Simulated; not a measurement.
# Cd2Fe4O8, PBEsol: a self-consistent calculation at fixed positions

Program: an electronic-structure code (development build), plane waves with its own PAW datasets. The cell is a known structure type with other elements put in, at an estimated volume. It was generated, and needn't be a real material.

## Input

Lengths are in Å, energies in eV and positions fractional. Keys for the starting density, mixing and convergence are left out.

```yaml
crystal:
  lattice:
    - [0.0, 4.4297298, 4.4297298]
    - [4.4297298, 0.0, 4.4297298]
    - [4.4297298, 4.4297298, 0.0]
  atoms:
    - { symbol: Cd, position: [0.0, 0.0, 0.0] }
    - { symbol: Cd, position: [0.25, 0.25, 0.25] }
    - { symbol: Fe, position: [0.625, 0.625, 0.625] }
    - { symbol: Fe, position: [0.125, 0.625, 0.625] }
    - { symbol: Fe, position: [0.625, 0.625, 0.125] }
    - { symbol: Fe, position: [0.625, 0.125, 0.625] }
    - { symbol: O, position: [0.375, 0.375, 0.375] }
    - { symbol: O, position: [0.375, 0.875, 0.875] }
    - { symbol: O, position: [0.375, 0.375, 0.875] }
    - { symbol: O, position: [0.875, 0.375, 0.875] }
    - { symbol: O, position: [0.875, 0.375, 0.375] }
    - { symbol: O, position: [0.875, 0.875, 0.875] }
    - { symbol: O, position: [0.375, 0.875, 0.375] }
    - { symbol: O, position: [0.875, 0.875, 0.375] }
kpoints:
  mp_grid: { grid: [4, 4, 4], shift: [0.0, 0.0, 0.0] }
magnetization:
  spin_polarized: false
scf:
  occupations: { method: fermi_dirac }
  lower_state_search: "off"
hamiltonian:
  pseudopotentials: { kind: paw }
  xc: pbesol
basis:
  ecutwfc: 420
```

## Result

- Free energy: -38633.6037 eV per cell, -2759.5431 eV per atom (its zero depends on the PAW datasets)
- Energy extrapolated to zero smearing: -38633.1995 eV per cell
- Valence electrons: 152
- k-points at the start of the run: 8
- Spin: not polarised

Electrons near each atom are the smooth valence density's integral over a sphere (radii in Å: Cd 1.40, Fe 1.40, O 0.95). The spheres may overlap, only waves up to 11 Å⁻¹ are summed, and the values aren't ionic charges.

| Atom | Electrons |
|---|---|
| Cd 1 | 19.77 |
| Cd 2 | 19.77 |
| Fe 3 | 15.24 |
| Fe 4 | 15.24 |
| Fe 5 | 15.24 |
| Fe 6 | 15.24 |
| O 7 | 5.56 |
| O 8 | 5.56 |
| O 9 | 5.56 |
| O 10 | 5.56 |
| O 11 | 5.56 |
| O 12 | 5.56 |
| O 13 | 5.56 |
| O 14 | 5.56 |

Long-wave Fourier components of the smooth valence density, as its integral over the cell times exp(-iG·r), in electrons:

| h k l | d, Å | Re | Im |
|---|---|---|---|
| 0 0 1 | 5.115 | -2.61 | 2.61 |
| 0 1 0 | 5.115 | -2.61 | 2.61 |
| 1 0 0 | 5.115 | -2.61 | 2.61 |
| 1 1 1 | 5.115 | -2.61 | -2.61 |
| 0 1 -1 | 3.132 | 27.5 | 0.00 |
| 1 0 -1 | 3.132 | 27.5 | 0.00 |
| 1 1 2 | 3.132 | 27.5 | 0.00 |
| 1 2 1 | 3.132 | 27.5 | 0.00 |
| 1 -1 0 | 3.132 | 27.5 | 0.00 |
| 2 1 1 | 3.132 | 27.5 | 0.00 |
| 0 1 2 | 2.671 | 27.3 | 27.3 |
| 0 2 1 | 2.671 | 27.3 | 27.3 |
| 1 0 2 | 2.671 | 27.3 | 27.3 |
| 1 1 -1 | 2.671 | 27.3 | -27.3 |

This state isn't known to be the ground state.
